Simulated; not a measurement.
# Sn4Ni4Au2Ho, r2SCAN: a self-consistent calculation at fixed positions

Program: an electronic-structure code (development build), plane waves with its own PAW datasets. The cell is a stack of two films. It was generated, and needn't be a real material.

## Input

Lengths are in Å, energies in eV and positions fractional. Keys for the starting density, mixing and convergence are left out.

```yaml
crystal:
  lattice:
    - [3.834473, 0.001356, -0.005418]
    - [1.919246, 5.725696, 0.058414]
    - [-0.015256, 0.116083, 10.740807]
  atoms:
    - { symbol: Sn, position: [0.645451, 0.861439, 0.236072] }
    - { symbol: Sn, position: [0.018277, 0.132875, 0.56578] }
    - { symbol: Sn, position: [0.9196, 0.3186, 0.198058] }
    - { symbol: Sn, position: [0.266574, 0.59151, 0.49952] }
    - { symbol: Ni, position: [0.11073, 0.946584, 0.051574] }
    - { symbol: Ni, position: [0.494211, 0.198447, 0.369955] }
    - { symbol: Ni, position: [0.305086, 0.577696, 0.21178] }
    - { symbol: Ni, position: [0.656766, 0.864184, 0.529757] }
    - { symbol: Au, position: [0.704401, 0.030464, 0.804455] }
    - { symbol: Au, position: [0.973753, 0.441685, 0.715116] }
    - { symbol: Ho, position: [0.438946, 0.58154, 0.911859] }
kpoints:
  mp_grid: { grid: [5, 3, 2], shift: [0.5, 0.5, 0.5] }
magnetization:
  spin_polarized: false
scf:
  occupations: { method: cold, width: 0.0525 }
hamiltonian:
  pseudopotentials: { kind: paw }
  xc: r2scan
basis:
  ecutwfc: 500
```

## Result

- Free energy: -85189.0841 eV per cell, -7744.4622 eV per atom (its zero depends on the PAW datasets)
- Energy extrapolated to zero smearing: -85189.0767 eV per cell
- Valence electrons: 187
- k-points at the start of the run: 15
- Spin: not polarised

Electrons near each atom are the smooth valence density's integral over a sphere (radii in Å: Sn 1.40, Ni 1.38, Au 1.40, Ho 1.40). The spheres may overlap, only waves up to 11 Å⁻¹ are summed, and the values aren't ionic charges.

| Atom | Electrons |
|---|---|
| Sn 1 | 12.34 |
| Sn 2 | 12.41 |
| Sn 3 | 12.39 |
| Sn 4 | 12.29 |
| Ni 5 | 17.38 |
| Ni 6 | 17.69 |
| Ni 7 | 17.88 |
| Ni 8 | 17.82 |
| Au 9 | 17.69 |
| Au 10 | 17.98 |
| Ho 11 | 18.83 |

Long-wave Fourier components of the smooth valence density, as its integral over the cell times exp(-iG·r), in electrons:

| h k l | d, Å | Re | Im |
|---|---|---|---|
| 0 0 1 | 10.739 | -9.25 | -7.18 |
| 0 1 0 | 5.724 | 3.00 | 5.82 |
| 0 0 2 | 5.370 | -7.81 | -5.15 |
| 0 1 1 | 5.097 | -3.90 | 11.7 |
| 0 1 -1 | 5.007 | -7.39 | 12.0 |
| 0 1 2 | 3.959 | 28.7 | 17.0 |
| 0 1 -2 | 3.875 | 12.6 | 22.0 |
| 1 1 0 | 3.637 | 9.64 | 15.9 |
| 1 0 0 | 3.635 | -10.3 | -0.43 |
| 0 0 3 | 3.580 | -29.9 | 17.5 |
| 1 0 -1 | 3.453 | 24.5 | -26.5 |
| 1 1 1 | 3.449 | 43.8 | -20.4 |
| 1 1 -1 | 3.440 | 29.0 | -4.85 |
| 1 0 1 | 3.433 | -11.9 | 1.37 |

This state isn't known to be the ground state.
